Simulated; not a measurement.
# O6SmBa2Be, PBE: a self-consistent calculation at fixed positions

Program: an electronic-structure code (development build), plane waves with its own PAW datasets. The cell is disordered. It was generated, and needn't be a real material.

## Input

Lengths are in Å, energies in eV and positions fractional. Keys for the starting density, mixing and convergence are left out.

```yaml
crystal:
  lattice:
    - [5.743566, 1.390315, 0.464375]
    - [1.584275, 5.958134, -0.254872]
    - [-0.682211, -0.560895, 4.969978]
  atoms:
    - { symbol: O, position: [0.42973, 0.482955, 0.289371] }
    - { symbol: O, position: [0.954518, 0.723837, 0.944185] }
    - { symbol: O, position: [0.719414, 0.639291, 0.082907] }
    - { symbol: O, position: [0.382325, 0.766624, 0.513869] }
    - { symbol: O, position: [0.473453, 0.945527, 0.840707] }
    - { symbol: O, position: [0.603765, 0.070382, 0.111908] }
    - { symbol: Sm, position: [0.94127, 0.793907, 0.461866] }
    - { symbol: Ba, position: [0.518543, 0.38097, 0.774866] }
    - { symbol: Ba, position: [0.084957, 0.187758, 0.184129] }
    - { symbol: Be, position: [0.981249, 0.4249, 0.727299] }
kpoints:
  mp_grid: { grid: [4, 4, 4], shift: [0.5, 0.5, 0.0] }
magnetization:
  spin_polarized: false
scf:
  occupations: { method: fermi_dirac }
  lower_state_search: "off"
hamiltonian:
  pseudopotentials: { kind: paw }
  xc: pbe
basis:
  ecutwfc: 420
```

## Result

- Free energy: -23628.2863 eV per cell, -2362.8286 eV per atom (its zero depends on the PAW datasets)
- Energy extrapolated to zero smearing: -23627.8494 eV per cell
- Valence electrons: 74
- k-points at the start of the run: 32
- Spin: not polarised

Electrons near each atom are the smooth valence density's integral over a sphere (radii in Å: O 0.95, Sm 1.40, Ba 1.40, Be 1.31). The spheres may overlap, only waves up to 11 Å⁻¹ are summed, and the values aren't ionic charges.

| Atom | Electrons |
|---|---|
| O 1 | 5.42 |
| O 2 | 5.48 |
| O 3 | 5.42 |
| O 4 | 5.40 |
| O 5 | 5.37 |
| O 6 | 5.43 |
| Sm 7 | 13.64 |
| Ba 8 | 7.48 |
| Ba 9 | 7.44 |
| Be 10 | 1.79 |

Long-wave Fourier components of the smooth valence density, as its integral over the cell times exp(-iG·r), in electrons:

| h k l | d, Å | Re | Im |
|---|---|---|---|
| 0 1 0 | 5.365 | 0.57 | 14.7 |
| 1 0 0 | 5.226 | -2.62 | 5.29 |
| 1 1 0 | 5.126 | -3.03 | 10.3 |
| 0 0 1 | 4.963 | 1.64 | -5.79 |
| 0 1 -1 | 3.986 | 2.23 | -10.3 |
| 1 1 -1 | 3.868 | -11.3 | -4.26 |
| 1 0 1 | 3.612 | -4.83 | 1.66 |
| 1 0 -1 | 3.586 | -6.73 | 11.6 |
| 0 1 1 | 3.376 | -0.81 | -7.46 |
| 1 1 1 | 3.324 | -10.1 | -5.77 |
| 1 -1 0 | 3.091 | 6.60 | -8.15 |
| 1 2 0 | 3.029 | -14.5 | -4.16 |
| 2 1 0 | 2.954 | -12.3 | -0.15 |
| 1 2 -1 | 2.824 | -3.25 | -6.58 |

This state isn't known to be the ground state.
